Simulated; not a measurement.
# Li2Pb4P2O8, a composed functional: a self-consistent calculation at fixed positions

Program: an electronic-structure code (development build), plane waves with its own PAW datasets. The cell is a known structure type with other elements put in, then strained and with its atoms displaced. It was generated, and needn't be a real material.

## Input

Lengths are in Å, energies in eV and positions fractional. Keys for the starting density, mixing and convergence are left out.

```yaml
crystal:
  lattice:
    - [5.449657, 0.007244, -0.038836]
    - [2.717518, -5.506844, -0.075123]
    - [0.053476, -0.076007, -7.39007]
  atoms:
    - { symbol: Li, position: [0.711651, 0.590442, 0.967091] }
    - { symbol: Li, position: [0.291383, 0.414633, 0.482836] }
    - { symbol: Pb, position: [0.099159, 0.790338, 0.20448] }
    - { symbol: Pb, position: [0.889847, 0.222935, 0.710219] }
    - { symbol: Pb, position: [0.43184, 0.127621, 0.06138] }
    - { symbol: Pb, position: [0.551532, 0.878467, 0.551469] }
    - { symbol: P, position: [0.200524, 0.625418, 0.75822] }
    - { symbol: P, position: [0.813624, 0.385984, 0.259022] }
    - { symbol: O, position: [0.138432, 0.731136, 0.580202] }
    - { symbol: O, position: [0.858807, 0.261506, 0.08647] }
    - { symbol: O, position: [0.323271, 0.334978, 0.727051] }
    - { symbol: O, position: [0.689849, 0.657461, 0.223415] }
    - { symbol: O, position: [0.386018, 0.687793, 0.857136] }
    - { symbol: O, position: [0.624105, 0.306535, 0.357446] }
    - { symbol: O, position: [0.924363, 0.693033, 0.857092] }
    - { symbol: O, position: [0.068515, 0.311602, 0.366827] }
kpoints:
  mp_grid: { grid: [4, 3, 3], shift: [0.0, 0.0, 0.5] }
magnetization:
  spin_polarized: false
scf:
  occupations: { method: gaussian, width: 0.046 }
  lower_state_search: "off"
hamiltonian:
  pseudopotentials: { kind: paw }
  xc: { exchange: r2scan, correlation: pbesol }
basis:
  ecutwfc: 500
```

## Result

- Free energy: -54239.3568 eV per cell, -3389.9598 eV per atom (its zero depends on the PAW datasets)
- Energy extrapolated to zero smearing: -54239.3554 eV per cell
- Valence electrons: 120
- k-points at the start of the run: 19
- Spin: not polarised

Electrons near each atom are the smooth valence density's integral over a sphere (radii in Å: Li 1.40, Pb 1.40, P 1.39, O 0.95). The spheres may overlap, only waves up to 11 Å⁻¹ are summed, and the values aren't ionic charges.

| Atom | Electrons |
|---|---|
| Li 1 | 4.61 |
| Li 2 | 4.50 |
| Pb 3 | 11.83 |
| Pb 4 | 11.84 |
| Pb 5 | 11.84 |
| Pb 6 | 11.82 |
| P 7 | 10.58 |
| P 8 | 10.92 |
| O 9 | 6.08 |
| O 10 | 6.04 |
| O 11 | 5.87 |
| O 12 | 5.98 |
| O 13 | 6.06 |
| O 14 | 5.99 |
| O 15 | 5.95 |
| O 16 | 6.00 |

Long-wave Fourier components of the smooth valence density, as its integral over the cell times exp(-iG·r), in electrons:

| h k l | d, Å | Re | Im |
|---|---|---|---|
| 0 0 1 | 7.388 | -0.16 | -0.29 |
| 0 1 0 | 5.510 | -3.91 | -0.47 |
| 1 0 0 | 4.890 | 2.39 | 0.19 |
| 1 1 0 | 4.879 | 1.09 | -0.77 |
| 0 1 1 | 4.461 | -1.81 | -1.79 |
| 0 1 -1 | 4.374 | 2.20 | 0.57 |
| 1 1 1 | 4.113 | -3.26 | 1.14 |
| 1 0 1 | 4.085 | 6.19 | 0.45 |
| 1 0 -1 | 4.071 | -5.37 | 1.83 |
| 1 1 -1 | 4.031 | 3.77 | 0.02 |
| 0 0 2 | 3.694 | -10.7 | -11.2 |
| 0 1 2 | 3.098 | 9.81 | -13.7 |
| 1 -1 0 | 3.050 | -13.7 | -1.27 |
| 1 2 0 | 3.042 | -13.2 | 0.11 |

This state isn't known to be the ground state.
